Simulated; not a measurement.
# Ni2O4Ag2, PBE +U: a self-consistent calculation at fixed positions

Program: an electronic-structure code (development build), plane waves with its own PAW datasets. The cell is a known structure type with other elements put in, then strained and with its atoms displaced. It was generated, and needn't be a real material.

## Input

Lengths are in Å, energies in eV and positions fractional. Keys for the starting density, mixing and convergence are left out.

```yaml
crystal:
  lattice:
    - [1.519191, 2.56093, -0.07804]
    - [-1.590438, 2.602065, -0.005672]
    - [-0.295161, -0.197125, 12.587821]
  atoms:
    - { symbol: Ni, position: [0.99418, 0.018155, 0.98972], spin: 2.0 }
    - { symbol: Ni, position: [0.856509, 0.089547, 0.492032], spin: -2.0 }
    - { symbol: O, position: [0.268332, 0.321428, 0.072918] }
    - { symbol: O, position: [0.71221, 0.650337, 0.572369] }
    - { symbol: O, position: [0.363046, 0.238139, 0.421538] }
    - { symbol: O, position: [0.7093, 0.611861, 0.92389] }
    - { symbol: Ag, position: [0.295901, 0.359115, 0.238921] }
    - { symbol: Ag, position: [0.652469, 0.748911, 0.748991] }
kpoints:
  mp_grid: { grid: [7, 7, 2], shift: [0.0, 0.5, 0.5] }
magnetization:
  spin_polarized: true
scf:
  occupations: { method: fermi_dirac }
hamiltonian:
  pseudopotentials: { kind: paw }
  xc: pbe
  hubbard:
    projectors: all-electron-ortho-atomic
    sites: [{ species: Ni, l: d, u_eff: 4.87 }]
    double_counting: amf
basis:
  ecutwfc: 420
```

## Result

- Free energy: -29125.1403 eV per cell, -3640.6425 eV per atom (its zero depends on the PAW datasets)
- Energy extrapolated to zero smearing: -29125.1313 eV per cell
- Valence electrons: 98
- k-points at the start of the run: 49
- Spin: collinear
- Total spin moment of the cell: about 0.0 μB

Electrons near each atom are the smooth valence density's integral over a sphere (radii in Å: Ni 1.38, O 0.95, Ag 1.40). The spheres may overlap, only waves up to 11 Å⁻¹ are summed, and the values aren't ionic charges. The spin moments are the program's own, from other spheres that don't overlap.

| Atom | Electrons | Spin moment, μB |
|---|---|---|
| Ni 1 | 18.35 | 0.71 |
| Ni 2 | 19.06 | -0.65 |
| O 3 | 5.65 | 0.07 |
| O 4 | 5.63 | -0.10 |
| O 5 | 5.86 | -0.04 |
| O 6 | 5.68 | 0.08 |
| Ag 7 | 17.97 | 0.00 |
| Ag 8 | 17.93 | 0.00 |

Long-wave Fourier components of the smooth valence density, as its integral over the cell times exp(-iG·r), in electrons:

| h k l | d, Å | Re | Im |
|---|---|---|---|
| 0 0 1 | 12.572 | 1.18 | 0.21 |
| 0 0 2 | 6.286 | 12.2 | 1.56 |
| 0 0 3 | 4.191 | -2.78 | 0.29 |
| 0 0 4 | 3.143 | 46.5 | 9.76 |
| 0 1 0 | 2.695 | 8.80 | -7.34 |
| 0 1 1 | 2.648 | -27.7 | 9.73 |
| 1 0 0 | 2.629 | 5.35 | 9.38 |
| 0 1 -1 | 2.622 | 25.4 | -1.26 |
| 1 0 -1 | 2.603 | 32.5 | -8.70 |
| 1 1 0 | 2.580 | -2.20 | 3.80 |
| 1 0 1 | 2.544 | -19.3 | -13.0 |
| 1 1 -1 | 2.544 | -19.8 | -3.53 |
| 0 0 5 | 2.514 | 3.32 | 1.74 |
| 1 1 1 | 2.511 | 21.3 | -6.48 |

This state isn't known to be the ground state.
